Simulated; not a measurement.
# ErNi3, a composed functional: a self-consistent calculation at fixed positions

Program: an electronic-structure code (development build), plane waves with its own PAW datasets. The cell is a known structure type with other elements put in, then strained and with its atoms displaced. It was generated, and needn't be a real material.

## Input

Lengths are in Å, energies in eV and positions fractional. Keys for the starting density, mixing and convergence are left out.

```yaml
crystal:
  lattice:
    - [3.82655, 0.024634, -0.022878]
    - [0.024634, 3.825259, 0.046818]
    - [-0.022878, 0.046818, 3.857807]
  atoms:
    - { symbol: Er, position: [0.969119, 0.044023, 0.994986] }
    - { symbol: Ni, position: [0.99894, 0.508516, 0.545983] }
    - { symbol: Ni, position: [0.512597, 0.013344, 0.49388] }
    - { symbol: Ni, position: [0.473507, 0.553136, 0.006768] }
kpoints:
  mp_grid: { grid: [5, 5, 5], shift: [0.5, 0.0, 0.0] }
magnetization:
  spin_polarized: false
scf:
  occupations: { method: fermi_dirac }
  lower_state_search: "off"
hamiltonian:
  pseudopotentials: { kind: paw }
  xc: { exchange: { rpw86: 0.45, pbe: 0.55 }, correlation: lyp }
basis:
  ecutwfc: 420
```

## Result

- Free energy: -29664.0759 eV per cell, -7416.0190 eV per atom (its zero depends on the PAW datasets)
- Energy extrapolated to zero smearing: -29663.7267 eV per cell
- Valence electrons: 76
- k-points at the start of the run: 63
- Spin: not polarised

Electrons near each atom are the smooth valence density's integral over a sphere (radii in Å: Er 1.40, Ni 1.38). The spheres may overlap, only waves up to 11 Å⁻¹ are summed, and the values aren't ionic charges.

| Atom | Electrons |
|---|---|
| Er 1 | 20.42 |
| Ni 2 | 17.72 |
| Ni 3 | 17.72 |
| Ni 4 | 17.71 |

Long-wave Fourier components of the smooth valence density, as its integral over the cell times exp(-iG·r), in electrons:

| h k l | d, Å | Re | Im |
|---|---|---|---|
| 0 0 1 | 3.857 | 2.25 | 3.62 |
| 1 0 0 | 3.826 | 1.56 | 2.02 |
| 0 1 0 | 3.824 | 1.78 | -0.08 |
| 0 1 1 | 2.749 | 0.40 | -2.32 |
| 1 0 -1 | 2.733 | 1.21 | -5.84 |
| 1 1 0 | 2.723 | 0.57 | -0.57 |
| 1 0 1 | 2.700 | 0.85 | 4.50 |
| 1 -1 0 | 2.687 | -2.45 | 11.5 |
| 0 1 -1 | 2.683 | 0.22 | 4.22 |
| 1 1 1 | 2.233 | 44.7 | -8.16 |
| 1 -1 -1 | 2.232 | 42.3 | 14.3 |
| 1 1 -1 | 2.215 | 44.7 | -2.25 |
| 1 -1 1 | 2.179 | 42.0 | 8.26 |
| 0 0 2 | 1.928 | 38.5 | -5.03 |

This state isn't known to be the ground state.
